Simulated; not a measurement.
# Ti2C2, PBE with spin-orbit coupling: a self-consistent calculation at fixed positions

Program: an electronic-structure code (development build), plane waves with its own PAW datasets. The cell matches entry 9012564 of the Crystallography Open Database, at 0.974 times its volume per atom.

## Input

Lengths are in Å, energies in eV and positions fractional. Keys for the starting density, mixing and convergence are left out.

```yaml
crystal:
  lattice:
    - [2.14518865, 2.14518865, 4.2903773]
    - [4.2903773, 2.14518865, 2.14518865]
    - [2.14518865, 4.2903773, 2.14518865]
  atoms:
    - { symbol: Ti, position: [0.0, 0.0, 0.0], spin: 1, spin_axis: [0.40825, 0.8165, 0.40825] }
    - { symbol: Ti, position: [0.5, 0.5, 0.5], spin: 1, spin_axis: [0.40825, 0.8165, 0.40825] }
    - { symbol: C, position: [0.25, 0.25, 0.25] }
    - { symbol: C, position: [0.75, 0.75, 0.75] }
kpoints:
  mp_grid: { grid: [7, 7, 7], shift: [0.0, 0.0, 0.0] }
magnetization:
  noncollinear: true
  spin_orbit: true
scf:
  occupations: { method: fermi_dirac }
hamiltonian:
  pseudopotentials: { kind: paw_fr }
  xc: pbe
basis:
  ecutwfc: 420
```

## Result

- Free energy: -5504.6597 eV per cell, -1376.1649 eV per atom (its zero depends on the PAW datasets)
- Energy extrapolated to zero smearing: -5504.6477 eV per cell
- Valence electrons: 32
- k-points at the start of the run: 100
- Spin: spinor wavefunctions, with every site's spin moment under 0.01 μB

Electrons near each atom are the smooth valence density's integral over a sphere (radii in Å: Ti 1.40, C 1.06). The spheres may overlap, only waves up to 11 Å⁻¹ are summed, and the values aren't ionic charges.

| Atom | Electrons |
|---|---|
| Ti 1 | 11.63 |
| Ti 2 | 11.63 |
| C 3 | 3.97 |
| C 4 | 3.97 |

Long-wave Fourier components of the smooth valence density, as its integral over the cell times exp(-iG·r), in electrons:

| h k l | d, Å | Re | Im |
|---|---|---|---|
| 2 2 2 | 2.477 | 8.49 | 0.00 |
| 0 1 1 | 2.477 | 8.50 | 0.00 |
| 1 0 1 | 2.477 | 8.50 | 0.00 |
| 1 1 0 | 2.477 | 8.50 | 0.00 |
| 1 2 1 | 2.145 | 13.4 | 0.00 |
| 1 1 2 | 2.145 | 13.4 | 0.00 |
| 2 1 1 | 2.145 | 13.4 | 0.00 |
| 2 3 3 | 1.517 | 7.02 | 0.00 |
| 3 2 3 | 1.517 | 7.02 | 0.00 |
| 3 3 2 | 1.517 | 7.02 | 0.00 |
| 0 1 -1 | 1.517 | 7.01 | 0.00 |
| 1 0 -1 | 1.517 | 7.01 | 0.00 |
| 1 -1 0 | 1.517 | 7.01 | 0.00 |
| 2 3 1 | 1.294 | 3.79 | 0.00 |

This state isn't known to be the ground state.
